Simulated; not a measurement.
# HgO2, r2SCAN: a self-consistent calculation at fixed positions

Program: an electronic-structure code (development build), plane waves with its own PAW datasets. The cell is a known structure type with other elements put in, then strained and with its atoms displaced. It was generated, and needn't be a real material.

## Input

Lengths are in Å, energies in eV and positions fractional. Keys for the starting density, mixing and convergence are left out.

```yaml
crystal:
  lattice:
    - [0.001209, 2.692687, 2.771354]
    - [2.631096, 0.047201, 2.725361]
    - [2.616629, 2.632228, 0.061668]
  atoms:
    - { symbol: Hg, position: [0.980172, 0.997895, 0.039351] }
    - { symbol: O, position: [0.212042, 0.254099, 0.279003] }
    - { symbol: O, position: [0.766051, 0.707584, 0.765745] }
kpoints:
  mp_grid: { grid: [6, 6, 6], shift: [0.5, 0.0, 0.0] }
magnetization:
  spin_polarized: false
scf:
  occupations: { method: fermi_dirac, width: 0.0906 }
  lower_state_search: "off"
hamiltonian:
  pseudopotentials: { kind: paw }
  xc: r2scan
basis:
  ecutwfc: 500
```

## Result

- Free energy: -14958.2014 eV per cell, -4986.0671 eV per atom (its zero depends on the PAW datasets)
- Energy extrapolated to zero smearing: -14958.1519 eV per cell
- Valence electrons: 32
- k-points at the start of the run: 108
- Spin: not polarised

Electrons near each atom are the smooth valence density's integral over a sphere (radii in Å: Hg 1.40, O 0.95). The spheres may overlap, only waves up to 11 Å⁻¹ are summed, and the values aren't ionic charges.

| Atom | Electrons |
|---|---|
| Hg 1 | 18.54 |
| O 2 | 5.47 |
| O 3 | 5.49 |

Long-wave Fourier components of the smooth valence density, as the integral over the cell of the density times exp(-iG·r), in electrons:

| h k l | d, Å | Re | Im |
|---|---|---|---|
| 1 1 1 | 3.111 | 12.9 | -1.37 |
| 1 0 0 | 3.110 | 14.2 | 1.69 |
| 0 1 0 | 3.040 | 11.3 | 0.03 |
| 0 0 1 | 3.018 | 11.7 | -2.98 |
| 1 1 0 | 2.716 | 3.23 | 0.02 |
| 1 0 1 | 2.637 | 3.06 | -0.78 |
| 0 1 1 | 2.623 | 2.87 | -2.40 |
| 2 1 1 | 1.931 | 12.8 | 0.75 |
| 1 2 1 | 1.893 | 12.5 | 0.21 |
| 1 0 -1 | 1.881 | 11.7 | 3.66 |
| 1 -1 0 | 1.865 | 12.0 | 0.52 |
| 0 1 -1 | 1.855 | 11.9 | 3.17 |
| 1 1 2 | 1.855 | 11.7 | -2.91 |
| 2 2 1 | 1.648 | 5.48 | 0.13 |

This state isn't known to be the ground state.
